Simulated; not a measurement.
# GeCl2, PBE: a self-consistent calculation at fixed positions

Program: an electronic-structure code (development build), plane waves with its own PAW datasets. The cell is a known structure type with other elements put in, at an estimated volume. It was generated, and needn't be a real material.

## Input

Lengths are in Å, energies in eV and positions fractional. Keys for the starting density, mixing and convergence are left out.

```yaml
crystal:
  lattice:
    - [1.829294, 3.168426, 0.0]
    - [-1.829294, 3.168426, 0.0]
    - [0.0, 0.0, 5.926381]
  atoms:
    - { symbol: Ge, position: [0.0, 0.0, 0.0] }
    - { symbol: Cl, position: [0.3333, 0.3334, 0.25] }
    - { symbol: Cl, position: [0.3334, 0.3333, 0.75] }
kpoints:
  mp_grid: { grid: [6, 6, 3], shift: [0.0, 0.0, 0.0] }
magnetization:
  spin_polarized: false
scf:
  occupations: { method: fermi_dirac, width: 0.031 }
  lower_state_search: "off"
hamiltonian:
  pseudopotentials: { kind: paw }
  xc: pbe
basis:
  ecutwfc: 420
```

## Result

- Free energy: -6455.3515 eV per cell, -2151.7838 eV per atom (its zero depends on the PAW datasets)
- Energy extrapolated to zero smearing: -6455.3515 eV per cell
- Valence electrons: 28
- k-points at the start of the run: 34
- Spin: not polarised

Electrons near each atom are the smooth valence density's integral over a sphere (radii in Å: Ge 1.40, Cl 1.28). The spheres may overlap, only waves up to 11 Å⁻¹ are summed, and the values aren't ionic charges.

| Atom | Electrons |
|---|---|
| Ge 1 | 12.60 |
| Cl 2 | 6.25 |
| Cl 3 | 6.25 |

Long-wave Fourier components of the smooth valence density, as its integral over the cell times exp(-iG·r), in electrons:

| h k l | d, Å | Re | Im |
|---|---|---|---|
| 0 0 1 | 5.926 | 12.3 | 0.00 |
| 0 1 0 | 3.168 | 6.08 | -6.59 |
| 1 0 0 | 3.168 | 6.08 | -6.59 |
| 1 1 0 | 3.168 | 6.08 | 6.59 |
| 0 0 2 | 2.963 | 2.63 | 0.00 |
| 0 1 1 | 2.794 | 9.20 | -0.09 |
| 0 1 -1 | 2.794 | 9.20 | -0.10 |
| 1 0 1 | 2.794 | 9.20 | -0.10 |
| 1 0 -1 | 2.794 | 9.20 | -0.09 |
| 1 1 1 | 2.794 | 9.20 | 0.10 |
| 1 1 -1 | 2.794 | 9.20 | 0.10 |
| 0 1 2 | 2.164 | 9.61 | 3.07 |
| 0 1 -2 | 2.164 | 9.61 | 3.07 |
| 1 0 2 | 2.164 | 9.61 | 3.07 |

This state isn't known to be the ground state.
